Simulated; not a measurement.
# PbKF6Cs2, PBE: a self-consistent calculation at fixed positions

Program: an electronic-structure code (development build), plane waves with its own PAW datasets. The cell is a known structure type with other elements put in, at an estimated volume. It was generated, and needn't be a real material.

## Input

Lengths are in Å, energies in eV and positions fractional. Keys for the starting density, mixing and convergence are left out.

```yaml
crystal:
  lattice:
    - [0.0, 4.839863, 4.839863]
    - [4.839863, 0.0, 4.839863]
    - [4.839863, 4.839863, 0.0]
  atoms:
    - { symbol: Pb, position: [0.0, 0.0, 0.0] }
    - { symbol: K, position: [0.5, 0.5, 0.5] }
    - { symbol: F, position: [0.765, 0.235, 0.235] }
    - { symbol: F, position: [0.235, 0.765, 0.235] }
    - { symbol: F, position: [0.235, 0.765, 0.765] }
    - { symbol: F, position: [0.765, 0.235, 0.765] }
    - { symbol: F, position: [0.235, 0.235, 0.765] }
    - { symbol: F, position: [0.765, 0.765, 0.235] }
    - { symbol: Cs, position: [0.25, 0.25, 0.25] }
    - { symbol: Cs, position: [0.75, 0.75, 0.75] }
kpoints:
  mp_grid: { grid: [3, 3, 3], shift: [0.0, 0.0, 0.0] }
magnetization:
  spin_polarized: false
scf:
  occupations: { method: fermi_dirac }
  lower_state_search: "off"
hamiltonian:
  pseudopotentials: { kind: paw }
  xc: pbe
basis:
  ecutwfc: 420
```

## Result

- Free energy: -29644.4250 eV per cell, -2964.4425 eV per atom (its zero depends on the PAW datasets)
- Energy extrapolated to zero smearing: -29644.3592 eV per cell
- Valence electrons: 83
- k-points at the start of the run: 4
- Spin: not polarised

Electrons near each atom are the smooth valence density's integral over a sphere (radii in Å: Pb 1.40, K 1.40, F 0.96, Cs 1.40). The spheres may overlap, only waves up to 11 Å⁻¹ are summed, and the values aren't ionic charges.

| Atom | Electrons |
|---|---|
| Pb 1 | 11.87 |
| K 2 | 7.89 |
| F 3 | 6.65 |
| F 4 | 6.65 |
| F 5 | 6.65 |
| F 6 | 6.65 |
| F 7 | 6.65 |
| F 8 | 6.65 |
| Cs 9 | 6.67 |
| Cs 10 | 6.67 |

Long-wave Fourier components of the smooth valence density, as its integral over the cell times exp(-iG·r), in electrons:

| h k l | d, Å | Re | Im |
|---|---|---|---|
| 0 1 0 | 5.589 | 7.56 | 0.00 |
| 1 0 0 | 5.589 | 7.56 | 0.00 |
| 1 1 1 | 5.589 | 7.56 | 0.00 |
| 0 0 1 | 5.589 | 7.56 | 0.00 |
| 0 1 1 | 4.840 | 19.3 | 0.00 |
| 1 0 1 | 4.840 | 19.3 | 0.00 |
| 1 1 0 | 4.840 | 19.3 | 0.00 |
| 1 -1 0 | 3.422 | 10.2 | 0.00 |
| 1 2 1 | 3.422 | 10.2 | 0.00 |
| 2 1 1 | 3.422 | 10.2 | 0.00 |
| 0 1 -1 | 3.422 | 10.2 | 0.00 |
| 1 0 -1 | 3.422 | 10.2 | 0.00 |
| 1 1 2 | 3.422 | 10.2 | 0.00 |
| 0 2 1 | 2.918 | 1.29 | 0.00 |

This state isn't known to be the ground state.
